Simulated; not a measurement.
# InSiTe3, r2SCAN: a self-consistent calculation at fixed positions

Program: an electronic-structure code (development build), plane waves with its own PAW datasets. The cell is strained, with displaced atoms. It was generated, and needn't be a real material.

## Input

Lengths are in Å, energies in eV and positions fractional. Keys for the starting density, mixing and convergence are left out.

```yaml
crystal:
  lattice:
    - [3.732565, 6.29185, 0.21186]
    - [-3.717667, 6.283249, 0.169804]
    - [0.042408, 0.222201, 7.230178]
  atoms:
    - { symbol: In, position: [0.349537, 0.348781, 0.48418] }
    - { symbol: Si, position: [0.042312, 0.974048, 0.328431] }
    - { symbol: Te, position: [0.99457, 0.675076, 0.175188] }
    - { symbol: Te, position: [0.403708, 0.987415, 0.179142] }
    - { symbol: Te, position: [0.647774, 0.358523, 0.227023] }
kpoints:
  mp_grid: { grid: [3, 3, 3], shift: [0.5, 0.0, 0.5] }
magnetization:
  spin_polarized: false
scf:
  occupations: { method: cold, width: 0.0102 }
  lower_state_search: "off"
hamiltonian:
  pseudopotentials: { kind: paw }
  xc: r2scan
basis:
  ecutwfc: 500
```

## Result

- Free energy: -27232.0388 eV per cell, -5446.4078 eV per atom (its zero depends on the PAW datasets)
- Energy extrapolated to zero smearing: -27232.0389 eV per cell
- Valence electrons: 65
- k-points at the start of the run: 14
- Spin: not polarised

Electrons near each atom are the smooth valence density's integral over a sphere (radii in Å: In 1.40, Si 1.40, Te 1.40). The spheres may overlap, only waves up to 11 Å⁻¹ are summed, and the values aren't ionic charges.

| Atom | Electrons |
|---|---|
| In 1 | 11.28 |
| Si 2 | 2.74 |
| Te 3 | 13.94 |
| Te 4 | 13.89 |
| Te 5 | 13.95 |

Long-wave Fourier components of the smooth valence density, as the integral over the cell of the density times exp(-iG·r), in electrons:

| h k l | d, Å | Re | Im |
|---|---|---|---|
| 0 0 1 | 7.220 | 1.85 | -43.8 |
| 1 0 0 | 6.412 | -9.64 | -6.12 |
| 0 1 0 | 6.402 | -4.87 | -5.93 |
| 1 1 0 | 6.279 | -4.35 | 13.0 |
| 1 0 1 | 4.895 | 7.69 | 11.3 |
| 1 1 1 | 4.888 | 0.01 | -7.88 |
| 0 1 1 | 4.841 | 7.30 | 12.4 |
| 0 1 -1 | 4.740 | 5.75 | 11.8 |
| 1 0 -1 | 4.700 | 2.40 | 2.59 |
| 1 1 -1 | 4.601 | -5.68 | -7.90 |
| 1 -1 0 | 3.725 | -6.53 | -26.9 |
| 2 1 0 | 3.652 | 1.08 | 25.7 |
| 1 2 0 | 3.646 | -11.2 | -27.2 |
| 0 0 2 | 3.610 | -15.9 | -17.0 |

This state isn't known to be the ground state.
